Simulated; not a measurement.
# Bi2Pd4O8Li2, PBE: a self-consistent calculation at fixed positions

Program: an electronic-structure code (development build), plane waves with its own PAW datasets. The cell is strained, with displaced atoms. It was generated, and needn't be a real material.

## Input

Lengths are in Å, energies in eV and positions fractional. Keys for the starting density, mixing and convergence are left out.

```yaml
crystal:
  lattice:
    - [6.806373, 0.039401, 0.024105]
    - [0.039401, 6.72831, -0.02877]
    - [0.015193, -0.018133, 4.290531]
  atoms:
    - { symbol: Bi, position: [0.244905, 0.254348, 0.513178] }
    - { symbol: Bi, position: [0.748996, 0.750495, 0.502543] }
    - { symbol: Pd, position: [0.994424, 0.996134, 0.000743] }
    - { symbol: Pd, position: [0.504049, 0.996439, 0.005728] }
    - { symbol: Pd, position: [0.492985, 0.501969, 0.001178] }
    - { symbol: Pd, position: [0.996898, 0.49839, 0.99363] }
    - { symbol: O, position: [0.246619, 0.976672, 0.221468] }
    - { symbol: O, position: [0.528831, 0.25403, 0.234713] }
    - { symbol: O, position: [0.254406, 0.521795, 0.233071] }
    - { symbol: O, position: [0.969286, 0.24812, 0.233512] }
    - { symbol: O, position: [0.746937, 0.025, 0.76221] }
    - { symbol: O, position: [0.01684, 0.752212, 0.759879] }
    - { symbol: O, position: [0.747811, 0.476941, 0.743349] }
    - { symbol: O, position: [0.482099, 0.749566, 0.767715] }
    - { symbol: Li, position: [0.75065, 0.250734, 0.509476] }
    - { symbol: Li, position: [0.254183, 0.742648, 0.499274] }
kpoints:
  mp_grid: { grid: [3, 3, 4], shift: [0.5, 0.0, 0.0] }
magnetization:
  spin_polarized: false
scf:
  occupations: { method: fermi_dirac }
  lower_state_search: "off"
hamiltonian:
  pseudopotentials: { kind: paw }
  xc: pbe
basis:
  ecutwfc: 420
```

## Result

- Free energy: -57628.9108 eV per cell, -3601.8069 eV per atom (its zero depends on the PAW datasets)
- Energy extrapolated to zero smearing: -57628.9056 eV per cell
- Valence electrons: 156
- k-points at the start of the run: 19
- Spin: not polarised

Electrons near each atom are the smooth valence density's integral over a sphere (radii in Å: Bi 1.40, Pd 1.40, O 0.95, Li 1.40). The spheres may overlap, only waves up to 11 Å⁻¹ are summed, and the values aren't ionic charges.

| Atom | Electrons |
|---|---|
| Bi 1 | 12.85 |
| Bi 2 | 13.05 |
| Pd 3 | 17.90 |
| Pd 4 | 17.86 |
| Pd 5 | 17.90 |
| Pd 6 | 17.69 |
| O 7 | 5.71 |
| O 8 | 5.71 |
| O 9 | 5.75 |
| O 10 | 5.72 |
| O 11 | 5.76 |
| O 12 | 5.76 |
| O 13 | 5.73 |
| O 14 | 5.78 |
| Li 15 | 4.29 |
| Li 16 | 3.85 |

Long-wave Fourier components of the smooth valence density, as its integral over the cell times exp(-iG·r), in electrons:

| h k l | d, Å | Re | Im |
|---|---|---|---|
| 1 0 0 | 6.806 | 0.04 | 1.50 |
| 0 1 0 | 6.728 | -0.47 | 0.67 |
| 1 1 0 | 4.813 | -10.8 | 0.90 |
| 1 -1 0 | 4.757 | 11.7 | 2.41 |
| 0 0 1 | 4.290 | 35.2 | 1.12 |
| 1 0 1 | 3.641 | -16.3 | 0.24 |
| 0 1 -1 | 3.631 | 16.9 | 1.49 |
| 1 0 -1 | 3.618 | 15.5 | -1.71 |
| 0 1 1 | 3.603 | -14.4 | -0.20 |
| 2 0 0 | 3.403 | 27.7 | 1.19 |
| 0 2 0 | 3.364 | 27.6 | 1.72 |
| 1 1 -1 | 3.204 | 13.1 | 2.63 |
| 1 -1 1 | 3.204 | -13.0 | 1.82 |
| 1 1 1 | 3.201 | 13.2 | -1.06 |

This state isn't known to be the ground state.
